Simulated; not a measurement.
# Pd2O4H2, PBE with spin-orbit coupling: a self-consistent calculation at fixed positions

Program: an electronic-structure code (development build), plane waves with its own PAW datasets. The cell is a known structure type with other elements put in, then strained and with its atoms displaced. It was generated, and needn't be a real material.

## Input

Lengths are in Å, energies in eV and positions fractional. Keys for the starting density, mixing and convergence are left out.

```yaml
crystal:
  lattice:
    - [4.93171, 0.005051, -0.00131]
    - [0.004464, 4.290007, -0.019513]
    - [-0.000797, -0.013426, 3.013208]
  atoms:
    - { symbol: Pd, position: [0.001694, 0.251788, 0.988579], spin: 1, spin_axis: [-0.00026, -0.00446, 0.99999] }
    - { symbol: Pd, position: [0.493548, 0.743158, 0.500715], spin: 1, spin_axis: [-0.00026, -0.00446, 0.99999] }
    - { symbol: O, position: [0.370435, 0.471999, 0.999049] }
    - { symbol: O, position: [0.869597, 0.529337, 0.4911] }
    - { symbol: O, position: [0.670398, 0.005027, 0.000422] }
    - { symbol: O, position: [0.159378, 0.005703, 0.494497] }
    - { symbol: H, position: [0.528542, 0.20837, 0.994] }
    - { symbol: H, position: [0.017916, 0.793485, 0.489393] }
kpoints:
  mp_grid: { grid: [4, 4, 6], shift: [0.5, 0.0, 0.0] }
magnetization:
  noncollinear: true
  spin_orbit: true
scf:
  occupations: { method: methfessel_paxton, width: 0.1013 }
hamiltonian:
  pseudopotentials: { kind: paw_fr }
  xc: pbe
basis:
  ecutwfc: 420
```

## Result

- Free energy: -16244.9268 eV per cell, -2030.6158 eV per atom (its zero depends on the PAW datasets)
- Energy extrapolated to zero smearing: -16244.9261 eV per cell
- Valence electrons: 62
- k-points at the start of the run: 96
- Spin: spinor wavefunctions
- Total spin moment of the cell: about (0.0, 0.0, 0.2) μB

Electrons near each atom are the smooth valence density's integral over a sphere (radii in Å: Pd 1.40, O 0.95, H 0.66). The spheres may overlap, only waves up to 11 Å⁻¹ are summed, and the values aren't ionic charges. The spin moments are the program's own, under a smooth weight round each atom that overlaps its neighbours', so an atom can show some of a neighbour's spin and they needn't add up to the total.

| Atom | Electrons | Spin moment (x, y, z), μB |
|---|---|---|
| Pd 1 | 17.99 | 0.00, 0.00, 0.06 |
| Pd 2 | 17.85 | 0.00, 0.00, 0.08 |
| O 3 | 5.73 | 0.00, 0.00, 0.03 |
| O 4 | 5.71 | 0.00, 0.00, 0.03 |
| O 5 | 5.83 | 0.00, 0.00, 0.02 |
| O 6 | 5.83 | 0.00, 0.00, 0.02 |
| H 7 | 0.85 | 0.00, 0.00, 0.01 |
| H 8 | 0.82 | 0.00, 0.00, 0.01 |

Long-wave Fourier components of the smooth valence density, as its integral over the cell times exp(-iG·r), in electrons:

| h k l | d, Å | Re | Im |
|---|---|---|---|
| 1 0 0 | 4.932 | 0.30 | -0.49 |
| 0 1 0 | 4.290 | -0.28 | -0.30 |
| 1 1 0 | 3.240 | -0.01 | -21.9 |
| 1 -1 0 | 3.233 | 1.37 | 22.3 |
| 0 0 1 | 3.013 | -0.03 | 0.48 |
| 1 0 -1 | 2.572 | 9.75 | 1.08 |
| 1 0 1 | 2.571 | 9.89 | 1.87 |
| 0 1 -1 | 2.476 | -0.44 | -21.6 |
| 2 0 0 | 2.466 | 16.0 | 1.24 |
| 0 1 1 | 2.455 | 1.01 | -21.4 |
| 1 1 -1 | 2.214 | -0.18 | 10.8 |
| 1 -1 1 | 2.212 | -0.28 | 10.7 |
| 1 1 1 | 2.199 | 0.69 | 10.9 |
| 1 -1 -1 | 2.197 | 1.56 | 10.5 |

This state isn't known to be the ground state.
